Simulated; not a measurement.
# Rh2Pb4, PBE: a self-consistent calculation at fixed positions

Program: an electronic-structure code (development build), plane waves with its own PAW datasets. The cell is strained, with displaced atoms. It was generated, and needn't be a real material.

## Input

Lengths are in Å, energies in eV and positions fractional. Keys for the starting density, mixing and convergence are left out.

```yaml
crystal:
  lattice:
    - [-3.329706, 3.358577, 2.876248]
    - [3.410359, -3.423516, 3.042889]
    - [3.378915, 3.472725, -2.950576]
  atoms:
    - { symbol: Rh, position: [0.312442, 0.322838, 0.010563] }
    - { symbol: Rh, position: [0.703929, 0.754044, 0.986702] }
    - { symbol: Pb, position: [0.662612, 0.174893, 0.809713] }
    - { symbol: Pb, position: [0.162458, 0.324743, 0.555078] }
    - { symbol: Pb, position: [0.303119, 0.86538, 0.203672] }
    - { symbol: Pb, position: [0.904595, 0.773316, 0.537586] }
kpoints:
  mp_grid: { grid: [4, 4, 4], shift: [0.0, 0.5, 0.5] }
magnetization:
  spin_polarized: false
scf:
  occupations: { method: fermi_dirac }
  lower_state_search: "off"
hamiltonian:
  pseudopotentials: { kind: paw }
  xc: pbe
basis:
  ecutwfc: 420
```

## Result

- Free energy: -60429.8489 eV per cell, -10071.6415 eV per atom (its zero depends on the PAW datasets)
- Energy extrapolated to zero smearing: -60429.7810 eV per cell
- Valence electrons: 90
- k-points at the start of the run: 32
- Spin: not polarised

Electrons near each atom are the smooth valence density's integral over a sphere (radii in Å: Rh 1.40, Pb 1.40). The spheres may overlap, only waves up to 11 Å⁻¹ are summed, and the values aren't ionic charges.

| Atom | Electrons |
|---|---|
| Rh 1 | 16.34 |
| Rh 2 | 16.24 |
| Pb 3 | 12.08 |
| Pb 4 | 12.21 |
| Pb 5 | 12.06 |
| Pb 6 | 12.10 |

Long-wave Fourier components of the smooth valence density, as its integral over the cell times exp(-iG·r), in electrons:

| h k l | d, Å | Re | Im |
|---|---|---|---|
| 0 0 1 | 4.850 | 14.8 | 6.07 |
| 1 -1 0 | 4.779 | 19.7 | 1.66 |
| 0 1 0 | 4.522 | 2.59 | 0.94 |
| 0 1 -1 | 4.522 | -13.8 | 1.95 |
| 1 0 0 | 4.424 | -4.06 | -3.38 |
| 1 0 -1 | 4.400 | -7.55 | 1.42 |
| 1 -1 1 | 3.415 | 4.27 | 5.21 |
| 1 -1 -1 | 3.393 | 11.7 | -0.17 |
| 1 1 -1 | 2.958 | 7.85 | 3.31 |
| 1 -2 1 | 2.734 | 17.1 | 3.13 |
| 0 1 1 | 2.733 | 9.67 | -2.52 |
| 0 1 -2 | 2.732 | -14.8 | 0.73 |
| 1 -2 0 | 2.729 | -21.2 | -8.68 |
| 1 0 1 | 2.716 | -28.7 | 3.58 |

This state isn't known to be the ground state.
